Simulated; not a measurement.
# F5SFeMg, PBE +U: a self-consistent calculation at fixed positions

Program: an electronic-structure code (development build), plane waves with its own PAW datasets. The cell is a crystal's, with a point defect. It was generated, and needn't be a real material.

## Input

Lengths are in Å, energies in eV and positions fractional. Keys for the starting density, mixing and convergence are left out.

```yaml
crystal:
  lattice:
    - [5.194314, 0.072364, -0.032647]
    - [-2.534488, 4.505295, -0.132145]
    - [-2.605306, 1.325151, 4.640164]
  atoms:
    - { symbol: F, position: [0.420827, 0.991359, 0.254935] }
    - { symbol: F, position: [0.009574, 0.18759, 0.236325] }
    - { symbol: F, position: [0.808312, 0.583557, 0.240316] }
    - { symbol: F, position: [0.590652, 0.028293, 0.751816] }
    - { symbol: S, position: [0.985765, 0.807683, 0.757025] }
    - { symbol: F, position: [0.184623, 0.421316, 0.744792] }
    - { symbol: Fe, position: [0.500077, 0.494431, 0.500386] }
    - { symbol: Mg, position: [0.001168, 0.988219, 0.998607] }
kpoints:
  mp_grid: { grid: [4, 4, 4], shift: [0.0, 0.0, 0.5] }
magnetization:
  spin_polarized: true
scf:
  occupations: { method: fermi_dirac }
hamiltonian:
  pseudopotentials: { kind: paw }
  xc: pbe
  hubbard:
    projectors: all-electron-ortho-atomic
    sites: [{ species: Fe, l: d, u_eff: 3.23 }]
basis:
  ecutwfc: 420
```

## Result

- Free energy: -11342.4820 eV per cell, -1417.8103 eV per atom (its zero depends on the PAW datasets)
- Energy extrapolated to zero smearing: -11342.4584 eV per cell
- Valence electrons: 67
- k-points at the start of the run: 32
- Spin: collinear
- Total spin moment of the cell: about 3.0 μB

Electrons near each atom are the smooth valence density's integral over a sphere (radii in Å: F 0.96, S 1.32, Fe 1.40, Mg 1.40). The spheres may overlap, only waves up to 11 Å⁻¹ are summed, and the values aren't ionic charges. The spin moments are the program's own, from other spheres that don't overlap.

| Atom | Electrons | Spin moment, μB |
|---|---|---|
| F 1 | 6.63 | 0.05 |
| F 2 | 6.63 | -0.07 |
| F 3 | 6.61 | 0.00 |
| F 4 | 6.63 | -0.03 |
| S 5 | 5.13 | -0.47 |
| F 6 | 6.60 | -0.05 |
| Fe 7 | 14.43 | 4.02 |
| Mg 8 | 10.52 | -0.01 |

Eigenvalues of the Hubbard occupation matrices (spin up; spin down):

- Fe 7 3d: 0.99 0.99 0.99 0.99 1.00; 0.04 0.07 0.08 0.21 0.46

Long-wave Fourier components of the smooth valence density, as its integral over the cell times exp(-iG·r), in electrons:

| h k l | d, Å | Re | Im |
|---|---|---|---|
| 0 0 1 | 4.666 | -4.13 | -2.19 |
| 0 1 0 | 4.397 | 0.51 | -2.59 |
| 1 0 0 | 4.282 | -0.72 | 0.56 |
| 1 -1 -1 | 4.217 | 4.22 | 1.10 |
| 1 0 -1 | 3.897 | 16.7 | 2.60 |
| 1 -1 0 | 3.796 | 14.5 | 0.99 |
| 0 1 1 | 3.697 | 18.4 | -0.44 |
| 0 1 -1 | 2.861 | 18.5 | 2.14 |
| 1 -1 -2 | 2.722 | 21.5 | -2.75 |
| 1 0 1 | 2.721 | 21.6 | -2.22 |
| 1 1 0 | 2.643 | 3.14 | -1.51 |
| 2 -1 -1 | 2.596 | 5.69 | 0.50 |
| 1 -2 -1 | 2.582 | 6.16 | -3.32 |
| 1 0 -2 | 2.432 | -5.47 | 0.77 |

This state isn't known to be the ground state.
